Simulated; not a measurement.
# ThCl6Cs2, a composed functional: a self-consistent calculation at fixed positions

Program: an electronic-structure code (development build), plane waves with its own PAW datasets. The cell matches entry 2310668 of the Crystallography Open Database, at 0.999 times its volume per atom.

## Input

Lengths are in Å, energies in eV and positions fractional. Keys for the starting density, mixing and convergence are left out.

```yaml
crystal:
  lattice:
    - [7.610643, 0.0, 0.0]
    - [-3.805322, 6.591013, 0.0]
    - [0.0, 0.0, 6.035338]
  atoms:
    - { symbol: Th, position: [0.0, 0.0, 0.0] }
    - { symbol: Cl, position: [0.178, 0.822, 0.256] }
    - { symbol: Cl, position: [0.178, 0.356, 0.256] }
    - { symbol: Cl, position: [0.644, 0.822, 0.256] }
    - { symbol: Cl, position: [0.822, 0.178, 0.744] }
    - { symbol: Cl, position: [0.356, 0.178, 0.744] }
    - { symbol: Cl, position: [0.822, 0.644, 0.744] }
    - { symbol: Cs, position: [0.3333, 0.6667, 0.75] }
    - { symbol: Cs, position: [0.6667, 0.3333, 0.25] }
kpoints:
  mp_grid: { grid: [3, 3, 3], shift: [0.0, 0.0, 0.5] }
magnetization:
  spin_polarized: false
scf:
  occupations: { method: fermi_dirac }
  lower_state_search: "off"
hamiltonian:
  pseudopotentials: { kind: paw }
  xc: { exchange: { slater: 0.38, rpbe: 0.62 }, correlation: vwn5 }
basis:
  ecutwfc: 420
```

## Result

- Free energy: -30980.1043 eV per cell, -3442.2338 eV per atom (its zero depends on the PAW datasets)
- Energy extrapolated to zero smearing: -30980.1043 eV per cell
- Valence electrons: 72
- k-points at the start of the run: 10
- Spin: not polarised

Electrons near each atom are the smooth valence density's integral over a sphere (radii in Å: Th 1.40, Cl 1.28, Cs 1.40). The spheres may overlap, only waves up to 11 Å⁻¹ are summed, and the values aren't ionic charges.

| Atom | Electrons |
|---|---|
| Th 1 | 8.39 |
| Cl 2 | 6.22 |
| Cl 3 | 6.22 |
| Cl 4 | 6.22 |
| Cl 5 | 6.22 |
| Cl 6 | 6.22 |
| Cl 7 | 6.22 |
| Cs 8 | 6.69 |
| Cs 9 | 6.69 |

Long-wave Fourier components of the smooth valence density, as its integral over the cell times exp(-iG·r), in electrons:

| h k l | d, Å | Re | Im |
|---|---|---|---|
| 1 0 0 | 6.591 | 5.24 | 0.00 |
| 0 1 0 | 6.591 | 5.24 | 0.00 |
| 1 -1 0 | 6.591 | 5.23 | 0.00 |
| 0 0 1 | 6.035 | 7.15 | 0.00 |
| 0 1 1 | 4.451 | 7.99 | 0.00 |
| 0 1 -1 | 4.451 | 5.01 | 0.00 |
| 1 0 1 | 4.451 | 5.01 | 0.00 |
| 1 0 -1 | 4.451 | 7.99 | 0.00 |
| 1 -1 1 | 4.451 | 7.99 | 0.00 |
| 1 -1 -1 | 4.451 | 5.01 | 0.00 |
| 1 1 0 | 3.805 | 5.42 | 0.00 |
| 2 -1 0 | 3.805 | 5.42 | 0.00 |
| 1 -2 0 | 3.805 | 5.42 | 0.00 |
| 2 0 0 | 3.296 | -10.9 | 0.00 |

This state isn't known to be the ground state.
